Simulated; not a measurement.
# Ru2Ge2Nd, PBE +U: a self-consistent calculation at fixed positions

Program: an electronic-structure code (development build), plane waves with its own PAW datasets. The cell matches entry 1540157 of the Crystallography Open Database, at 1.043 times its volume per atom.

## Input

Lengths are in Å, energies in eV and positions fractional. Keys for the starting density, mixing and convergence are left out.

```yaml
crystal:
  lattice:
    - [-2.16242681, 2.16242681, 5.02875802]
    - [2.16242681, -2.16242681, 5.02875802]
    - [2.16242681, 2.16242681, -5.02875802]
  atoms:
    - { symbol: Ru, position: [0.75, 0.25, 0.5] }
    - { symbol: Ru, position: [0.25, 0.75, 0.5] }
    - { symbol: Ge, position: [0.38, 0.38, 0.0] }
    - { symbol: Ge, position: [0.62, 0.62, 0.0] }
    - { symbol: Nd, position: [0.0, 0.0, 0.0] }
  symmetry: { detect: false, time_reversal: true }
kpoints:
  mp_grid: { grid: [5, 5, 6], shift: [0.0, 0.0, 0.0] }
magnetization:
  spin_polarized: true
scf:
  occupations: { method: tetrahedron }
  lower_state_search: "off"
hamiltonian:
  pseudopotentials: { kind: paw }
  xc: pbe
  hubbard:
    projectors: all-electron-ortho-atomic
    sites:
      - { species: Nd, l: f, u: 7.61, j: 0.56 }
      - { species: Ru, l: d, u: 2.79, j: 0.61 }
basis:
  ecutwfc: 420
```

## Result

- Free energy: -27677.2142 eV per cell, -5535.4428 eV per atom (its zero depends on the PAW datasets)
- Valence electrons: 74
- k-points at the start of the run: 76
- Spin: collinear
- Total spin moment of the cell: about 3.1 μB

Electrons near each atom are the smooth valence density's integral over a sphere (radii in Å: Ru 1.40, Ge 1.40, Nd 1.40). The spheres may overlap, only waves up to 11 Å⁻¹ are summed, and the values aren't ionic charges. The spin moments are the program's own, from other spheres that don't overlap.

| Atom | Electrons | Spin moment, μB |
|---|---|---|
| Ru 1 | 15.26 | -0.04 |
| Ru 2 | 15.26 | -0.04 |
| Ge 3 | 13.30 | 0.00 |
| Ge 4 | 13.30 | 0.00 |
| Nd 5 | 11.37 | 3.05 |

Long-wave Fourier components of the smooth valence density, as its integral over the cell times exp(-iG·r), in electrons:

| h k l | d, Å | Re | Im |
|---|---|---|---|
| 1 1 -1 | 5.029 | -14.9 | 0.00 |
| 0 1 0 | 3.973 | -7.49 | 0.00 |
| 0 1 -1 | 3.973 | -7.49 | 0.00 |
| 1 0 0 | 3.973 | -7.49 | 0.00 |
| 1 0 -1 | 3.973 | -7.49 | 0.00 |
| 0 0 1 | 3.058 | 6.41 | 0.00 |
| 1 -1 0 | 3.058 | 6.41 | 0.00 |
| 1 2 -2 | 2.650 | 16.8 | 0.00 |
| 1 2 -1 | 2.650 | 16.8 | 0.00 |
| 2 1 -2 | 2.650 | 16.8 | 0.00 |
| 2 1 -1 | 2.650 | 16.8 | 0.00 |
| 0 2 -1 | 2.613 | 23.2 | 0.00 |
| 1 1 0 | 2.613 | 23.2 | 0.00 |
| 1 1 -2 | 2.613 | 23.2 | 0.00 |

This state isn't known to be the ground state. An open f shell has many self-consistent states, and a run often ends in a higher one.
